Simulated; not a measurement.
# Se2Cu3Cl2H6, r2SCAN: a self-consistent calculation at fixed positions

Program: an electronic-structure code (development build), plane waves with its own PAW datasets. The cell is a known structure type with other elements put in, at an estimated volume. It was generated, and needn't be a real material.

## Input

Lengths are in Å, energies in eV and positions fractional. Keys for the starting density, mixing and convergence are left out.

```yaml
crystal:
  lattice:
    - [4.39711704, 3.05981481, 0.0]
    - [4.39711704, -3.05981481, 0.0]
    - [2.58177406, 0.0, -7.00271496]
  atoms:
    - { symbol: Se, position: [0.84244, 0.84244, 0.73715] }
    - { symbol: Se, position: [0.15756, 0.15756, 0.26285] }
    - { symbol: Cu, position: [0.0, 0.0, 0.0] }
    - { symbol: Cu, position: [0.43034, 0.43034, 0.82039] }
    - { symbol: Cu, position: [0.56966, 0.56966, 0.17961] }
    - { symbol: Cl, position: [0.28908, 0.28908, 0.62983] }
    - { symbol: Cl, position: [0.71092, 0.71092, 0.37017] }
    - { symbol: H, position: [0.72895, 0.11095, 0.8494] }
    - { symbol: H, position: [0.88905, 0.27105, 0.1506] }
    - { symbol: H, position: [0.27105, 0.88905, 0.1506] }
    - { symbol: H, position: [0.11095, 0.72895, 0.8494] }
    - { symbol: H, position: [0.3508, 0.3508, 0.1343] }
    - { symbol: H, position: [0.6492, 0.6492, 0.8657] }
kpoints:
  mp_grid: { grid: [4, 4, 3], shift: [0.5, 0.5, 0.0] }
magnetization:
  spin_polarized: false
scf:
  occupations: { method: fermi_dirac }
  lower_state_search: "off"
hamiltonian:
  pseudopotentials: { kind: paw }
  xc: r2scan
basis:
  ecutwfc: 500
```

## Result

- Free energy: -33108.3153 eV per cell, -2546.7935 eV per atom (its zero depends on the PAW datasets)
- Energy extrapolated to zero smearing: -33108.2621 eV per cell
- Valence electrons: 109
- k-points at the start of the run: 16
- Spin: not polarised

Electrons near each atom are the smooth valence density's integral over a sphere (radii in Å: Se 1.40, Cu 1.40, Cl 1.28, H 0.66). The spheres may overlap, only waves up to 11 Å⁻¹ are summed, and the values aren't ionic charges.

| Atom | Electrons |
|---|---|
| Se 1 | 15.06 |
| Se 2 | 15.06 |
| Cu 3 | 18.19 |
| Cu 4 | 18.40 |
| Cu 5 | 18.40 |
| Cl 6 | 6.23 |
| Cl 7 | 6.23 |
| H 8 | 0.64 |
| H 9 | 0.64 |
| H 10 | 0.64 |
| H 11 | 0.64 |
| H 12 | 0.60 |
| H 13 | 0.60 |

Long-wave Fourier components of the smooth valence density, as its integral over the cell times exp(-iG·r), in electrons:

| h k l | d, Å | Re | Im |
|---|---|---|---|
| 0 0 1 | 7.003 | 25.6 | 0.00 |
| 0 1 0 | 4.915 | -1.58 | 0.00 |
| 1 0 0 | 4.915 | -1.58 | 0.00 |
| 0 1 1 | 4.481 | 1.04 | 0.00 |
| 1 0 1 | 4.481 | 1.04 | 0.00 |
| 1 1 1 | 4.256 | -17.7 | 0.00 |
| 1 1 0 | 4.126 | 19.6 | 0.00 |
| 0 1 -1 | 3.682 | 6.85 | 0.00 |
| 1 0 -1 | 3.682 | 6.85 | 0.00 |
| 0 0 2 | 3.501 | -28.8 | 0.00 |
| 1 1 2 | 3.289 | 0.21 | 0.00 |
| 0 1 2 | 3.178 | 23.7 | 0.00 |
| 1 0 2 | 3.178 | 23.7 | 0.00 |
| 1 1 -1 | 3.115 | 72.8 | 0.00 |

This state isn't known to be the ground state.
